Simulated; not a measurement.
# Sc2Fe4, PBE: a self-consistent calculation at fixed positions

Program: an electronic-structure code (development build), plane waves with its own PAW datasets. The cell matches entry 1523284 of the Crystallography Open Database, at 1.034 times its volume per atom.

## Input

Lengths are in Å, energies in eV and positions fractional. Keys for the starting density, mixing and convergence are left out.

```yaml
crystal:
  lattice:
    - [0.0, 3.558958, 3.558958]
    - [3.558958, 0.0, 3.558958]
    - [3.558958, 3.558958, 0.0]
  atoms:
    - { symbol: Sc, position: [0.0, 0.0, 0.0] }
    - { symbol: Sc, position: [0.25, 0.25, 0.25] }
    - { symbol: Fe, position: [0.625, 0.625, 0.625] }
    - { symbol: Fe, position: [0.125, 0.625, 0.625] }
    - { symbol: Fe, position: [0.625, 0.625, 0.125] }
    - { symbol: Fe, position: [0.625, 0.125, 0.625] }
kpoints:
  mp_grid: { grid: [5, 5, 5], shift: [0.0, 0.0, 0.0] }
magnetization:
  spin_polarized: false
scf:
  occupations: { method: fermi_dirac }
  lower_state_search: "off"
hamiltonian:
  pseudopotentials: { kind: paw }
  xc: pbe
basis:
  ecutwfc: 420
```

## Result

- Free energy: -22194.1393 eV per cell, -3699.0232 eV per atom (its zero depends on the PAW datasets)
- Energy extrapolated to zero smearing: -22193.9331 eV per cell
- Valence electrons: 86
- k-points at the start of the run: 10
- Spin: not polarised

Electrons near each atom are the smooth valence density's integral over a sphere (radii in Å: Sc 1.40, Fe 1.40). The spheres may overlap, only waves up to 11 Å⁻¹ are summed, and the values aren't ionic charges.

| Atom | Electrons |
|---|---|
| Sc 1 | 9.58 |
| Sc 2 | 9.58 |
| Fe 3 | 15.82 |
| Fe 4 | 15.82 |
| Fe 5 | 15.82 |
| Fe 6 | 15.82 |

Long-wave Fourier components of the smooth valence density, as its integral over the cell times exp(-iG·r), in electrons:

| h k l | d, Å | Re | Im |
|---|---|---|---|
| 0 0 1 | 4.109 | -10.8 | 10.8 |
| 0 1 0 | 4.109 | -10.8 | 10.8 |
| 1 0 0 | 4.109 | -10.8 | 10.8 |
| 1 1 1 | 4.109 | -10.8 | -10.8 |
| 0 1 -1 | 2.517 | 10.6 | 0.00 |
| 1 0 -1 | 2.517 | 10.6 | 0.00 |
| 1 1 2 | 2.517 | 10.6 | 0.00 |
| 1 2 1 | 2.517 | 10.6 | 0.00 |
| 1 -1 0 | 2.517 | 10.6 | 0.00 |
| 2 1 1 | 2.517 | 10.6 | 0.00 |
| 0 1 2 | 2.146 | 17.1 | 17.1 |
| 0 2 1 | 2.146 | 17.1 | 17.1 |
| 1 0 2 | 2.146 | 17.1 | 17.1 |
| 1 1 -1 | 2.146 | 17.1 | -17.1 |

This state isn't known to be the ground state.
